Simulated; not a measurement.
# Li4Se8Pt4, r2SCAN: a self-consistent calculation at fixed positions

Program: an electronic-structure code (development build), plane waves with its own PAW datasets. The cell is a known structure type with other elements put in, then strained and with its atoms displaced. It was generated, and needn't be a real material.

## Input

Lengths are in Å, energies in eV and positions fractional. Keys for the starting density, mixing and convergence are left out.

```yaml
crystal:
  lattice:
    - [6.947428, -0.001438, 0.001135]
    - [-0.001734, 8.404938, 0.013109]
    - [0.001086, 0.0104, 6.645189]
  atoms:
    - { symbol: Li, position: [0.411902, 0.874075, 0.118769] }
    - { symbol: Li, position: [0.591083, 0.125298, 0.61073] }
    - { symbol: Li, position: [0.092754, 0.371136, 0.616224] }
    - { symbol: Li, position: [0.901158, 0.621279, 0.116752] }
    - { symbol: Se, position: [0.906457, 0.639425, 0.512613] }
    - { symbol: Se, position: [0.093498, 0.365703, 0.010898] }
    - { symbol: Se, position: [0.591688, 0.136452, 0.004734] }
    - { symbol: Se, position: [0.403949, 0.866841, 0.508757] }
    - { symbol: Se, position: [0.062064, 0.882025, 0.990024] }
    - { symbol: Se, position: [0.941338, 0.119586, 0.490136] }
    - { symbol: Se, position: [0.42729, 0.381732, 0.498946] }
    - { symbol: Se, position: [0.565209, 0.619279, 0.984594] }
    - { symbol: Pt, position: [0.075222, 0.873154, 0.622462] }
    - { symbol: Pt, position: [0.930547, 0.129554, 0.118615] }
    - { symbol: Pt, position: [0.42652, 0.374101, 0.117302] }
    - { symbol: Pt, position: [0.571639, 0.628218, 0.622884] }
kpoints:
  mp_grid: { grid: [3, 2, 3], shift: [0.0, 0.0, 0.0] }
magnetization:
  spin_polarized: false
scf:
  occupations: { method: fermi_dirac, width: 0.0263 }
  lower_state_search: "off"
hamiltonian:
  pseudopotentials: { kind: paw }
  xc: r2scan
basis:
  ecutwfc: 500
```

## Result

- Free energy: -94799.2593 eV per cell, -5924.9537 eV per atom (its zero depends on the PAW datasets)
- Energy extrapolated to zero smearing: -94799.2448 eV per cell
- Valence electrons: 212
- k-points at the start of the run: 10
- Spin: not polarised

Electrons near each atom are the smooth valence density's integral over a sphere (radii in Å: Li 1.40, Se 1.40, Pt 1.40). The spheres may overlap, only waves up to 11 Å⁻¹ are summed, and the values aren't ionic charges.

| Atom | Electrons |
|---|---|
| Li 1 | 2.69 |
| Li 2 | 2.71 |
| Li 3 | 2.75 |
| Li 4 | 2.70 |
| Se 5 | 15.13 |
| Se 6 | 15.16 |
| Se 7 | 15.10 |
| Se 8 | 15.14 |
| Se 9 | 15.12 |
| Se 10 | 15.12 |
| Se 11 | 15.08 |
| Se 12 | 15.17 |
| Pt 13 | 17.05 |
| Pt 14 | 17.01 |
| Pt 15 | 16.99 |
| Pt 16 | 17.03 |

Long-wave Fourier components of the smooth valence density, as its integral over the cell times exp(-iG·r), in electrons:

| h k l | d, Å | Re | Im |
|---|---|---|---|
| 0 1 0 | 8.405 | 0.11 | -0.06 |
| 1 0 0 | 6.947 | 0.56 | -1.84 |
| 0 0 1 | 6.645 | 0.51 | 2.45 |
| 1 -1 0 | 5.356 | 40.4 | 0.28 |
| 1 1 0 | 5.354 | 38.2 | -0.70 |
| 0 1 1 | 5.221 | -30.5 | -31.0 |
| 0 1 -1 | 5.205 | 28.9 | -29.8 |
| 1 0 1 | 4.803 | -0.68 | -0.02 |
| 1 0 -1 | 4.801 | -0.12 | 2.93 |
| 0 2 0 | 4.202 | -4.88 | 0.20 |
| 1 1 1 | 4.174 | 10.8 | 14.3 |
| 1 -1 -1 | 4.174 | -12.0 | 12.3 |
| 1 -1 1 | 4.167 | 12.0 | 14.3 |
| 1 1 -1 | 4.165 | -9.73 | 12.6 |

This state isn't known to be the ground state.
